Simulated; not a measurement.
# Fe2C2O6, r2SCAN: a self-consistent calculation at fixed positions

Program: an electronic-structure code (development build), plane waves with its own PAW datasets. The cell matches entry 9014186 of the Crystallography Open Database, at 0.962 times its volume per atom.

## Input

Lengths are in Å, energies in eV and positions fractional. Keys for the starting density, mixing and convergence are left out.

```yaml
crystal:
  lattice:
    - [2.21337075, 1.2778922, 4.33955888]
    - [-2.21337075, 1.2778922, 4.33955888]
    - [0.0, -2.55578439, 4.33955888]
  atoms:
    - { symbol: Fe, position: [0.0, 0.0, 0.0], spin: 4.0 }
    - { symbol: Fe, position: [0.5, 0.5, 0.5], spin: -4.0 }
    - { symbol: C, position: [0.25, 0.25, 0.25], spin: 0.0 }
    - { symbol: C, position: [0.75, 0.75, 0.75], spin: 0.0 }
    - { symbol: O, position: [0.5311, 0.9689, 0.25], spin: 0.0 }
    - { symbol: O, position: [0.25, 0.5311, 0.9689], spin: 0.0 }
    - { symbol: O, position: [0.9689, 0.25, 0.5311], spin: 0.0 }
    - { symbol: O, position: [0.4689, 0.0311, 0.75], spin: 0.0 }
    - { symbol: O, position: [0.75, 0.4689, 0.0311], spin: 0.0 }
    - { symbol: O, position: [0.0311, 0.75, 0.4689], spin: 0.0 }
kpoints:
  mp_grid: { grid: [5, 5, 5], shift: [0.0, 0.0, 0.0] }
magnetization:
  spin_polarized: true
scf:
  occupations: { method: fermi_dirac }
hamiltonian:
  pseudopotentials: { kind: paw }
  xc: r2scan
basis:
  ecutwfc: 500
```

## Result

- Free energy: -12882.4740 eV per cell, -1288.2474 eV per atom (its zero depends on the PAW datasets)
- Energy extrapolated to zero smearing: -12882.4740 eV per cell
- Valence electrons: 76
- k-points at the start of the run: 63 (the crystal's symmetry wasn't imposed)
- Spin: collinear
- Total spin moment of the cell: about 0.0 μB

Electrons near each atom are the smooth valence density's integral over a sphere (radii in Å: Fe 1.40, C 1.06, O 0.95). The spheres may overlap, only waves up to 11 Å⁻¹ are summed, and the values aren't ionic charges. The spin moments are the program's own, from other spheres that don't overlap.

| Atom | Electrons | Spin moment, μB |
|---|---|---|
| Fe 1 | 16.79 | -0.04 |
| Fe 2 | 16.79 | 0.04 |
| C 3 | 6.51 | 0.00 |
| C 4 | 6.51 | 0.00 |
| O 5 | 6.16 | 0.00 |
| O 6 | 6.16 | 0.00 |
| O 7 | 6.16 | 0.00 |
| O 8 | 6.16 | 0.00 |
| O 9 | 6.16 | 0.00 |
| O 10 | 6.16 | 0.00 |

Long-wave Fourier components of the smooth valence density, as its integral over the cell times exp(-iG·r), in electrons:

| h k l | d, Å | Re | Im |
|---|---|---|---|
| 1 1 0 | 3.303 | 13.8 | 0.00 |
| 0 1 1 | 3.303 | 13.8 | 0.00 |
| 1 0 1 | 3.303 | 13.8 | 0.00 |
| 1 1 2 | 2.481 | 28.2 | 0.00 |
| 1 2 1 | 2.481 | 28.2 | 0.00 |
| 2 1 1 | 2.481 | 28.2 | 0.00 |
| 0 1 -1 | 2.213 | 12.1 | 0.00 |
| 1 0 -1 | 2.213 | 12.1 | 0.00 |
| 1 -1 0 | 2.213 | 12.1 | 0.00 |
| 2 2 2 | 2.170 | -4.67 | 0.00 |
| 1 2 0 | 1.972 | -14.1 | 0.00 |
| 2 1 0 | 1.972 | 14.1 | 0.00 |
| 0 1 2 | 1.972 | -14.1 | 0.00 |
| 1 0 2 | 1.972 | 14.1 | 0.00 |

This state isn't known to be the ground state.
